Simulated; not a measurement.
# Bi3Sr2, r2SCAN: a self-consistent calculation at fixed positions

Program: an electronic-structure code (development build), plane waves with its own PAW datasets. The cell is a known structure type with other elements put in, then strained and with its atoms displaced. It was generated, and needn't be a real material.

## Input

Lengths are in Å, energies in eV and positions fractional. Keys for the starting density, mixing and convergence are left out.

```yaml
crystal:
  lattice:
    - [-2.284301, 3.907203, 4.80206]
    - [4.600582, 0.045656, -0.021103]
    - [2.359997, 3.995394, -4.836103]
  atoms:
    - { symbol: Bi, position: [0.985508, 0.975621, 0.981606] }
    - { symbol: Bi, position: [0.673569, 0.447836, 0.703706] }
    - { symbol: Bi, position: [0.301381, 0.536772, 0.284915] }
    - { symbol: Sr, position: [0.734453, 0.207611, 0.279007] }
    - { symbol: Sr, position: [0.278772, 0.788481, 0.739215] }
kpoints:
  mp_grid: { grid: [3, 4, 3], shift: [0.5, 0.5, 0.0] }
magnetization:
  spin_polarized: false
scf:
  occupations: { method: fermi_dirac, width: 0.0847 }
  lower_state_search: "off"
hamiltonian:
  pseudopotentials: { kind: paw }
  xc: r2scan
basis:
  ecutwfc: 500
```

## Result

- Free energy: -44347.3030 eV per cell, -8869.4606 eV per atom (its zero depends on the PAW datasets)
- Energy extrapolated to zero smearing: -44347.2753 eV per cell
- Valence electrons: 65
- k-points at the start of the run: 18
- Spin: not polarised

Electrons near each atom are the smooth valence density's integral over a sphere (radii in Å: Bi 1.40, Sr 1.40). The spheres may overlap, only waves up to 11 Å⁻¹ are summed, and the values aren't ionic charges.

| Atom | Electrons |
|---|---|
| Bi 1 | 12.87 |
| Bi 2 | 12.96 |
| Bi 3 | 12.95 |
| Sr 4 | 8.00 |
| Sr 5 | 8.02 |

Long-wave Fourier components of the smooth valence density, as its integral over the cell times exp(-iG·r), in electrons:

| h k l | d, Å | Re | Im |
|---|---|---|---|
| 0 0 1 | 6.131 | 4.23 | 1.32 |
| 1 0 0 | 6.079 | 0.52 | 0.43 |
| 1 0 -1 | 4.808 | 20.6 | 0.48 |
| 1 -1 -1 | 4.164 | -10.5 | -1.75 |
| 0 1 0 | 4.135 | -6.67 | 0.66 |
| 0 1 1 | 4.009 | 8.36 | 4.17 |
| 1 0 1 | 3.951 | 5.85 | -0.95 |
| 1 -1 0 | 3.942 | 0.72 | 0.09 |
| 1 -1 -2 | 3.098 | 23.4 | -2.02 |
| 0 0 2 | 3.065 | -15.4 | 1.88 |
| 1 1 0 | 3.061 | 26.5 | 2.95 |
| 2 -1 -1 | 3.054 | 21.5 | -0.74 |
| 0 1 -1 | 3.043 | 16.3 | 0.91 |
| 2 0 0 | 3.040 | -12.1 | 0.45 |

This state isn't known to be the ground state.
